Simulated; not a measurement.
# AgMgAs, PBE: a self-consistent calculation at fixed positions

Program: an electronic-structure code (development build), plane waves with its own PAW datasets. The cell matches entry 1509198 of the Crystallography Open Database, at 1.044 times its volume per atom.

## Input

Lengths are in Å, energies in eV and positions fractional. Keys for the starting density, mixing and convergence are left out.

```yaml
crystal:
  lattice:
    - [0.0, 3.164869, 3.164869]
    - [3.164869, 0.0, 3.164869]
    - [3.164869, 3.164869, 0.0]
  atoms:
    - { symbol: Ag, position: [0.25, 0.25, 0.25] }
    - { symbol: Mg, position: [0.0, 0.0, 0.0] }
    - { symbol: As, position: [0.5, 0.5, 0.5] }
kpoints:
  mp_grid: { grid: [5, 5, 5], shift: [0.0, 0.0, 0.0] }
magnetization:
  spin_polarized: false
scf:
  occupations: { method: fermi_dirac }
  lower_state_search: "off"
hamiltonian:
  pseudopotentials: { kind: paw }
  xc: pbe
basis:
  ecutwfc: 420
```

## Result

- Free energy: -14371.1048 eV per cell, -4790.3683 eV per atom (its zero depends on the PAW datasets)
- Energy extrapolated to zero smearing: -14371.0941 eV per cell
- Valence electrons: 44
- k-points at the start of the run: 10
- Spin: not polarised

Electrons near each atom are the smooth valence density's integral over a sphere (radii in Å: Ag 1.40, Mg 1.40, As 1.40). The spheres may overlap, only waves up to 11 Å⁻¹ are summed, and the values aren't ionic charges.

| Atom | Electrons |
|---|---|
| Ag 1 | 18.20 |
| Mg 2 | 8.87 |
| As 3 | 13.99 |

Long-wave Fourier components of the smooth valence density, as its integral over the cell times exp(-iG·r), in electrons:

| h k l | d, Å | Re | Im |
|---|---|---|---|
| 0 1 0 | 3.655 | -3.67 | -14.3 |
| 1 0 0 | 3.655 | -3.67 | -14.3 |
| 0 0 1 | 3.655 | -3.67 | -14.3 |
| 1 1 1 | 3.655 | -3.67 | 14.3 |
| 0 1 1 | 3.165 | 4.51 | 0.00 |
| 1 0 1 | 3.165 | 4.51 | 0.00 |
| 1 1 0 | 3.165 | 4.51 | 0.00 |
| 0 1 -1 | 2.238 | 23.6 | 0.00 |
| 1 0 -1 | 2.238 | 23.6 | 0.00 |
| 1 -1 0 | 2.238 | 23.6 | 0.00 |
| 1 1 2 | 2.238 | 23.6 | 0.00 |
| 1 2 1 | 2.238 | 23.6 | 0.00 |
| 2 1 1 | 2.238 | 23.6 | 0.00 |
| 0 2 1 | 1.909 | -1.18 | 7.74 |

This state isn't known to be the ground state.
